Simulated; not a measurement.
# K2Sn2As2ZrH2, a composed functional: a self-consistent calculation at fixed positions

Program: an electronic-structure code (development build), plane waves with its own PAW datasets. The cell is a stack of two films. It was generated, and needn't be a real material.

## Input

Lengths are in Å, energies in eV and positions fractional. Keys for the starting density, mixing and convergence are left out.

```yaml
crystal:
  lattice:
    - [3.648497, -0.007696, 0.000835]
    - [-1.726079, -3.20744, -0.005839]
    - [0.004002, 0.02965, 17.468026]
  atoms:
    - { symbol: K, position: [0.000274, 0.343846, 0.670118] }
    - { symbol: K, position: [0.720442, 0.729675, 0.220674] }
    - { symbol: Sn, position: [0.271465, 0.005857, 0.052494] }
    - { symbol: Sn, position: [0.3155, 0.987458, 0.477255] }
    - { symbol: As, position: [0.960803, 0.310161, 0.383788] }
    - { symbol: As, position: [0.634729, 0.676277, 0.823901] }
    - { symbol: Zr, position: [0.146362, 0.073514, 0.925283] }
    - { symbol: H, position: [0.751691, 0.406282, 0.89374] }
    - { symbol: H, position: [0.473952, 0.712623, 0.958146] }
kpoints:
  mp_grid: { grid: [6, 6, 1], shift: [0.5, 0.0, 0.5] }
magnetization:
  spin_polarized: false
scf:
  occupations: { method: cold, width: 0.0409 }
  lower_state_search: "off"
hamiltonian:
  pseudopotentials: { kind: paw }
  xc:
    exchange: { pbe: { weight: 1.0, kappa: 0.584, mu: 0.236 } }
    correlation: lyp
basis:
  ecutwfc: 420
```

## Result

- Free energy: -29070.3104 eV per cell, -3230.0345 eV per atom (its zero depends on the PAW datasets)
- Energy extrapolated to zero smearing: -29070.3096 eV per cell
- Valence electrons: 90
- k-points at the start of the run: 18
- Spin: not polarised

Electrons near each atom are the smooth valence density's integral over a sphere (radii in Å: K 1.40, Sn 1.40, As 1.40, Zr 1.40, H 0.66). The spheres may overlap, only waves up to 11 Å⁻¹ are summed, and the values aren't ionic charges.

| Atom | Electrons |
|---|---|
| K 1 | 7.84 |
| K 2 | 7.86 |
| Sn 3 | 12.50 |
| Sn 4 | 12.30 |
| As 5 | 14.09 |
| As 6 | 14.22 |
| Zr 7 | 10.49 |
| H 8 | 0.71 |
| H 9 | 0.67 |

Long-wave Fourier components of the smooth valence density, as its integral over the cell times exp(-iG·r), in electrons:

| h k l | d, Å | Re | Im |
|---|---|---|---|
| 0 0 1 | 17.468 | 4.56 | 2.18 |
| 0 0 2 | 8.734 | 11.2 | 21.6 |
| 0 0 3 | 5.823 | -4.41 | -11.4 |
| 0 0 4 | 4.367 | -4.73 | 5.51 |
| 0 0 5 | 3.494 | 5.89 | -19.4 |
| 1 0 0 | 3.216 | 6.17 | -5.44 |
| 0 1 0 | 3.211 | 10.1 | -1.73 |
| 1 0 -1 | 3.164 | -6.20 | 3.16 |
| 1 0 1 | 3.163 | -10.5 | -6.72 |
| 0 1 -1 | 3.160 | 10.7 | 16.6 |
| 0 1 1 | 3.156 | 1.69 | 6.05 |
| 1 -1 0 | 3.127 | 6.77 | -2.82 |
| 1 -1 1 | 3.080 | 16.5 | -1.29 |
| 1 -1 -1 | 3.077 | 21.7 | -18.3 |

This state isn't known to be the ground state.
